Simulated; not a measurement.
# SSnAg4La2, PBE: a self-consistent calculation at fixed positions

Program: an electronic-structure code (development build), plane waves with its own PAW datasets. The cell is a crystal's, with a point defect. It was generated, and needn't be a real material.

## Input

Lengths are in Å, energies in eV and positions fractional. Keys for the starting density, mixing and convergence are left out.

```yaml
crystal:
  lattice:
    - [-3.446221, 0.006518, 3.447812]
    - [3.420855, -0.007958, 3.422446]
    - [-0.014476, 6.877223, -0.00144]
  atoms:
    - { symbol: S, position: [0.999235, 0.996635, 0.005728] }
    - { symbol: Sn, position: [0.501429, 0.498472, 0.500247] }
    - { symbol: Ag, position: [0.978878, 0.465308, 0.269831] }
    - { symbol: Ag, position: [0.495886, 0.002243, 0.744216] }
    - { symbol: Ag, position: [0.994972, 0.478089, 0.756406] }
    - { symbol: Ag, position: [0.496258, 0.010087, 0.256924] }
    - { symbol: La, position: [0.008265, 0.980994, 0.491148] }
    - { symbol: La, position: [0.523158, 0.512121, 0.994657] }
kpoints:
  mp_grid: { grid: [4, 4, 3], shift: [0.5, 0.5, 0.5] }
magnetization:
  spin_polarized: false
scf:
  occupations: { method: fermi_dirac }
  lower_state_search: "off"
hamiltonian:
  pseudopotentials: { kind: paw }
  xc: pbe
basis:
  ecutwfc: 420
```

## Result

- Free energy: -49790.1363 eV per cell, -6223.7670 eV per atom (its zero depends on the PAW datasets)
- Energy extrapolated to zero smearing: -49790.0647 eV per cell
- Valence electrons: 118
- k-points at the start of the run: 24
- Spin: not polarised

Electrons near each atom are the smooth valence density's integral over a sphere (radii in Å: S 1.32, Sn 1.40, Ag 1.40, La 1.40). The spheres may overlap, only waves up to 11 Å⁻¹ are summed, and the values aren't ionic charges.

| Atom | Electrons |
|---|---|
| S 1 | 5.15 |
| Sn 2 | 12.35 |
| Ag 3 | 18.25 |
| Ag 4 | 18.20 |
| Ag 5 | 18.20 |
| Ag 6 | 18.22 |
| La 7 | 8.41 |
| La 8 | 8.35 |

Long-wave Fourier components of the smooth valence density, as its integral over the cell times exp(-iG·r), in electrons:

| h k l | d, Å | Re | Im |
|---|---|---|---|
| 0 0 1 | 6.877 | -10.1 | -0.23 |
| 1 0 0 | 4.875 | -6.76 | 2.64 |
| 0 1 0 | 4.839 | -6.20 | -5.50 |
| 1 0 1 | 3.982 | 3.42 | 0.46 |
| 1 0 -1 | 3.972 | 0.49 | 1.37 |
| 0 1 -1 | 3.964 | 3.88 | 1.26 |
| 0 1 1 | 3.951 | 0.19 | -0.68 |
| 0 0 2 | 3.439 | -32.5 | 5.36 |
| 1 1 0 | 3.435 | -32.1 | -7.36 |
| 1 -1 0 | 3.433 | -33.0 | -0.55 |
| 1 -1 1 | 3.077 | -4.31 | 0.21 |
| 1 1 -1 | 3.074 | -2.12 | 0.21 |
| 1 1 1 | 3.072 | -5.14 | -1.57 |
| 1 -1 -1 | 3.067 | -2.49 | 0.79 |

This state isn't known to be the ground state.
